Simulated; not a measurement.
# Dy2C4Ni2, PBE: a self-consistent calculation at fixed positions

Program: an electronic-structure code (development build), plane waves with its own PAW datasets. The cell is strained, with displaced atoms. It was generated, and needn't be a real material.

## Input

Lengths are in Å, energies in eV and positions fractional. Keys for the starting density, mixing and convergence are left out.

```yaml
crystal:
  lattice:
    - [-7.00317, 0.006318, -0.082483]
    - [0.036933, -2.193959, 3.063367]
    - [0.03294, 2.313747, 3.15274]
  atoms:
    - { symbol: Dy, position: [0.006264, 0.967659, 0.003124] }
    - { symbol: Dy, position: [0.481861, 0.016371, 0.01307] }
    - { symbol: C, position: [0.254125, 0.176732, 0.45524] }
    - { symbol: C, position: [0.740875, 0.142283, 0.430148] }
    - { symbol: C, position: [0.253086, 0.462733, 0.136459] }
    - { symbol: C, position: [0.758072, 0.447339, 0.130804] }
    - { symbol: Ni, position: [0.246334, 0.598729, 0.624638] }
    - { symbol: Ni, position: [0.754164, 0.614718, 0.647766] }
kpoints:
  mp_grid: { grid: [3, 5, 5], shift: [0.0, 0.0, 0.0] }
magnetization:
  spin_polarized: false
scf:
  occupations: { method: fermi_dirac }
  lower_state_search: "off"
hamiltonian:
  pseudopotentials: { kind: paw }
  xc: pbe
basis:
  ecutwfc: 420
```

## Result

- Free energy: -33888.3510 eV per cell, -4236.0439 eV per atom (its zero depends on the PAW datasets)
- Energy extrapolated to zero smearing: -33887.5868 eV per cell
- Valence electrons: 92
- k-points at the start of the run: 38
- Spin: not polarised

Electrons near each atom are the smooth valence density's integral over a sphere (radii in Å: Dy 1.40, C 1.06, Ni 1.38). The spheres may overlap, only waves up to 11 Å⁻¹ are summed, and the values aren't ionic charges.

| Atom | Electrons |
|---|---|
| Dy 1 | 17.99 |
| Dy 2 | 18.04 |
| C 3 | 4.23 |
| C 4 | 4.17 |
| C 5 | 4.26 |
| C 6 | 4.28 |
| Ni 7 | 18.38 |
| Ni 8 | 18.34 |

Long-wave Fourier components of the smooth valence density, as its integral over the cell times exp(-iG·r), in electrons:

| h k l | d, Å | Re | Im |
|---|---|---|---|
| 1 0 0 | 7.002 | 0.75 | -2.77 |
| 0 0 1 | 3.717 | 8.05 | 14.8 |
| 0 1 0 | 3.581 | 2.76 | 13.5 |
| 2 0 0 | 3.501 | -12.2 | 2.40 |
| 1 0 -1 | 3.299 | 1.11 | -1.69 |
| 1 0 1 | 3.267 | -1.24 | 1.09 |
| 1 -1 0 | 3.208 | 0.35 | -5.24 |
| 1 1 0 | 3.169 | -2.11 | 3.99 |
| 0 1 1 | 3.106 | 18.7 | -22.1 |
| 1 -1 -1 | 2.864 | -0.72 | -9.55 |
| 1 1 1 | 2.815 | 1.10 | -2.01 |
| 2 0 -1 | 2.563 | 39.1 | 17.7 |
| 2 0 1 | 2.534 | 39.1 | -13.7 |
| 2 -1 0 | 2.523 | 42.0 | 11.3 |

This state isn't known to be the ground state.
